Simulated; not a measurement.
# Ca4Cd2As4, a composed functional: a self-consistent calculation at fixed positions

Program: an electronic-structure code (development build), plane waves with its own PAW datasets. The cell is a crystal's, with a point defect. It was generated, and needn't be a real material.

## Input

Lengths are in Å, energies in eV and positions fractional. Keys for the starting density, mixing and convergence are left out.

```yaml
crystal:
  lattice:
    - [4.165995, 0.075538, 0.067781]
    - [1.938563, -8.071583, -0.206871]
    - [-0.112152, -0.208341, -7.42593]
  atoms:
    - { symbol: Ca, position: [0.355797, 0.380129, 0.43861] }
    - { symbol: Ca, position: [0.728312, 0.617303, 0.941979] }
    - { symbol: Ca, position: [0.446099, 0.070079, 0.799304] }
    - { symbol: Cd, position: [0.526963, 0.957283, 0.260475] }
    - { symbol: Cd, position: [0.088593, 0.813823, 0.616664] }
    - { symbol: Ca, position: [0.879892, 0.194705, 0.084921] }
    - { symbol: As, position: [0.088834, 0.878866, 0.97518] }
    - { symbol: As, position: [0.990316, 0.142193, 0.477428] }
    - { symbol: As, position: [0.321845, 0.365739, 0.988934] }
    - { symbol: As, position: [0.64794, 0.61823, 0.522809] }
kpoints:
  mp_grid: { grid: [5, 3, 3], shift: [0.5, 0.5, 0.0] }
magnetization:
  spin_polarized: false
scf:
  occupations: { method: fermi_dirac, width: 0.0897 }
  lower_state_search: "off"
hamiltonian:
  pseudopotentials: { kind: paw }
  xc: { exchange: { rpbe: 0.72, rpw86: 0.28 }, correlation: lyp }
basis:
  ecutwfc: 420
```

## Result

- Free energy: -43329.5051 eV per cell, -4332.9505 eV per atom (its zero depends on the PAW datasets)
- Energy extrapolated to zero smearing: -43329.4925 eV per cell
- Valence electrons: 140
- k-points at the start of the run: 23
- Spin: not polarised

Electrons near each atom are the smooth valence density's integral over a sphere (radii in Å: Ca 1.40, Cd 1.40, As 1.40). The spheres may overlap, only waves up to 11 Å⁻¹ are summed, and the values aren't ionic charges.

| Atom | Electrons |
|---|---|
| Ca 1 | 8.54 |
| Ca 2 | 8.47 |
| Ca 3 | 8.59 |
| Cd 4 | 18.63 |
| Cd 5 | 18.80 |
| Ca 6 | 8.82 |
| As 7 | 14.25 |
| As 8 | 14.16 |
| As 9 | 14.34 |
| As 10 | 14.09 |

Long-wave Fourier components of the smooth valence density, as the integral over the cell of the density times exp(-iG·r), in electrons:

| h k l | d, Å | Re | Im |
|---|---|---|---|
| 0 1 0 | 8.096 | 22.6 | 7.54 |
| 0 0 1 | 7.414 | -4.50 | 0.80 |
| 0 1 1 | 5.629 | -13.9 | -17.8 |
| 0 1 -1 | 5.319 | 14.4 | -0.94 |
| 1 0 0 | 4.066 | 0.91 | -8.72 |
| 0 2 0 | 4.048 | 0.35 | 9.89 |
| 1 1 0 | 3.998 | 6.00 | -0.98 |
| 0 0 2 | 3.707 | 38.5 | -0.99 |
| 0 2 1 | 3.641 | 10.0 | 6.43 |
| 1 0 -1 | 3.632 | -11.7 | -21.2 |
| 1 1 -1 | 3.541 | -2.13 | -0.41 |
| 1 0 1 | 3.501 | 4.91 | 8.43 |
| 1 1 1 | 3.498 | -13.2 | 25.5 |
| 0 2 -1 | 3.471 | -0.38 | 31.3 |

This state isn't known to be the ground state.
